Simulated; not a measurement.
# Al2Au2, r2SCAN: a self-consistent calculation at fixed positions

Program: an electronic-structure code (development build), plane waves with its own PAW datasets. The cell is a known structure type with other elements put in, then strained and with its atoms displaced. It was generated, and needn't be a real material.

## Input

Lengths are in Å, energies in eV and positions fractional. Keys for the starting density, mixing and convergence are left out.

```yaml
crystal:
  lattice:
    - [2.986584, 0.068529, 0.016309]
    - [-1.433944, 2.395458, -0.047765]
    - [-1.42439, 0.63789, 8.920852]
  atoms:
    - { symbol: Al, position: [0.370356, 0.645853, 0.122746] }
    - { symbol: Al, position: [0.644565, 0.369265, 0.879975] }
    - { symbol: Au, position: [0.886246, 0.136522, 0.632325] }
    - { symbol: Au, position: [0.124877, 0.867893, 0.360071] }
kpoints:
  mp_grid: { grid: [7, 7, 2], shift: [0.0, 0.5, 0.0] }
magnetization:
  spin_polarized: false
scf:
  occupations: { method: methfessel_paxton, width: 0.0206 }
  lower_state_search: "off"
hamiltonian:
  pseudopotentials: { kind: paw }
  xc: r2scan
basis:
  ecutwfc: 500
```

## Result

- Free energy: -27408.2414 eV per cell, -6852.0603 eV per atom (its zero depends on the PAW datasets)
- Energy extrapolated to zero smearing: -27408.2413 eV per cell
- Valence electrons: 44
- k-points at the start of the run: 50
- Spin: not polarised

Electrons near each atom are the smooth valence density's integral over a sphere (radii in Å: Al 1.40, Au 1.40). The spheres may overlap, only waves up to 11 Å⁻¹ are summed, and the values aren't ionic charges.

| Atom | Electrons |
|---|---|
| Al 1 | 2.24 |
| Al 2 | 2.18 |
| Au 3 | 17.95 |
| Au 4 | 17.99 |

Long-wave Fourier components of the smooth valence density, as its integral over the cell times exp(-iG·r), in electrons:

| h k l | d, Å | Re | Im |
|---|---|---|---|
| 0 0 1 | 8.938 | -19.9 | -0.59 |
| 0 0 2 | 4.469 | -4.07 | -0.21 |
| 0 0 3 | 2.979 | 19.0 | 1.43 |
| 1 0 0 | 2.584 | 14.6 | -0.51 |
| 1 0 -1 | 2.553 | 0.75 | -0.05 |
| 1 -1 -1 | 2.473 | 14.6 | -0.67 |
| 1 -1 0 | 2.459 | -0.46 | 0.01 |
| 0 1 0 | 2.424 | 12.4 | -0.17 |
| 1 0 1 | 2.417 | -18.6 | 0.21 |
| 0 1 1 | 2.375 | 2.37 | 0.03 |
| 1 0 -2 | 2.344 | -13.9 | 1.16 |
| 1 -1 -2 | 2.314 | -17.3 | 1.19 |
| 0 1 -1 | 2.306 | -17.4 | 0.66 |
| 1 -1 1 | 2.281 | -12.9 | -0.04 |

This state isn't known to be the ground state.
